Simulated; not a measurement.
# Cu4C4O12, PBE +U: a self-consistent calculation at fixed positions

Program: an electronic-structure code (development build), plane waves with its own PAW datasets. The cell is a known structure type with other elements put in, at an estimated volume. It was generated, and needn't be a real material.

## Input

Lengths are in Å, energies in eV and positions fractional. Keys for the starting density, mixing and convergence are left out.

```yaml
crystal:
  lattice:
    - [2.39150643, 4.14221473, 0.0]
    - [-4.78301085, 5.52295297, 5.22641596]
    - [2.39150643, 1.38073824, 5.22641596]
  atoms:
    - { symbol: Cu, position: [0.0, 0.0, 0.0], spin: 1.0 }
    - { symbol: Cu, position: [0.5, 0.5, 0.5], spin: 1.0 }
    - { symbol: Cu, position: [0.25, 0.25, 0.25], spin: -1.0 }
    - { symbol: Cu, position: [0.75, 0.75, 0.75], spin: -1.0 }
    - { symbol: C, position: [0.125, 0.625, 0.125] }
    - { symbol: C, position: [0.625, 0.125, 0.625] }
    - { symbol: C, position: [0.375, 0.875, 0.375] }
    - { symbol: C, position: [0.875, 0.375, 0.875] }
    - { symbol: O, position: [0.262135, 0.487865, 0.262135] }
    - { symbol: O, position: [0.762135, 0.987865, 0.762135] }
    - { symbol: O, position: [0.262135, 0.762135, 0.987865] }
    - { symbol: O, position: [0.762135, 0.262135, 0.487865] }
    - { symbol: O, position: [0.35073, 0.125, 0.625] }
    - { symbol: O, position: [0.85073, 0.625, 0.125] }
    - { symbol: O, position: [0.237865, 0.012135, 0.237865] }
    - { symbol: O, position: [0.737865, 0.512135, 0.737865] }
    - { symbol: O, position: [0.237865, 0.737865, 0.512135] }
    - { symbol: O, position: [0.737865, 0.237865, 0.012135] }
    - { symbol: O, position: [0.14927, 0.375, 0.875] }
    - { symbol: O, position: [0.64927, 0.875, 0.375] }
kpoints:
  mp_grid: { grid: [4, 3, 4], shift: [0.0, 0.0, 0.0] }
magnetization:
  spin_polarized: true
scf:
  occupations: { method: cold, width: 0.0718 }
hamiltonian:
  pseudopotentials: { kind: paw }
  xc: pbe
  hubbard:
    projectors: all-electron-ortho-atomic
    sites: [{ species: Cu, l: d, u_eff: 6.95 }]
basis:
  ecutwfc: 420
```

## Result

- Free energy: -34298.5065 eV per cell, -1714.9253 eV per atom (its zero depends on the PAW datasets)
- Energy extrapolated to zero smearing: -34298.5065 eV per cell
- Valence electrons: 164
- k-points at the start of the run: 26
- Spin: collinear
- Total spin moment of the cell: about 0.0 μB

Electrons near each atom are the smooth valence density's integral over a sphere (radii in Å: Cu 1.40, C 1.06, O 0.95). The spheres may overlap, only waves up to 11 Å⁻¹ are summed, and the values aren't ionic charges. The spin moments are the program's own, from other spheres that don't overlap.

| Atom | Electrons | Spin moment, μB |
|---|---|---|
| Cu 1 | 18.17 | 0.72 |
| Cu 2 | 18.17 | 0.72 |
| Cu 3 | 18.17 | -0.72 |
| Cu 4 | 18.17 | -0.72 |
| C 5 | 5.66 | 0.00 |
| C 6 | 5.66 | 0.00 |
| C 7 | 5.66 | 0.00 |
| C 8 | 5.66 | 0.00 |
| O 9 | 5.89 | -0.04 |
| O 10 | 5.89 | -0.04 |
| O 11 | 5.89 | 0.00 |
| O 12 | 5.89 | 0.00 |
| O 13 | 5.89 | 0.04 |
| O 14 | 5.89 | 0.04 |
| O 15 | 5.89 | -0.04 |
| O 16 | 5.89 | -0.04 |
| O 17 | 5.89 | 0.00 |
| O 18 | 5.89 | 0.00 |
| O 19 | 5.89 | 0.04 |
| O 20 | 5.89 | 0.04 |

Long-wave Fourier components of the smooth valence density, as the integral over the cell of the density times exp(-iG·r), in electrons:

| h k l | d, Å | Re | Im |
|---|---|---|---|
| 1 1 0 | 4.005 | 0.04 | 0.00 |
| 0 2 0 | 4.005 | -0.05 | 0.00 |
| 1 2 1 | 3.662 | 38.7 | 0.00 |
| 1 -1 0 | 3.662 | 38.7 | 0.00 |
| 0 1 -1 | 3.662 | 38.7 | 0.00 |
| 1 0 -1 | 2.847 | 75.6 | 0.00 |
| 1 1 2 | 2.847 | 75.4 | 0.00 |
| 0 3 1 | 2.847 | 75.5 | 0.00 |
| 0 2 2 | 2.613 | -1.25 | 0.00 |
| 1 3 2 | 2.500 | -0.16 | 0.00 |
| 0 0 2 | 2.500 | 0.17 | 0.00 |
| 2 1 1 | 2.392 | 38.3 | 0.00 |
| 1 3 0 | 2.392 | 38.6 | 0.00 |
| 1 -2 1 | 2.392 | 38.3 | 0.00 |

This state isn't known to be the ground state.
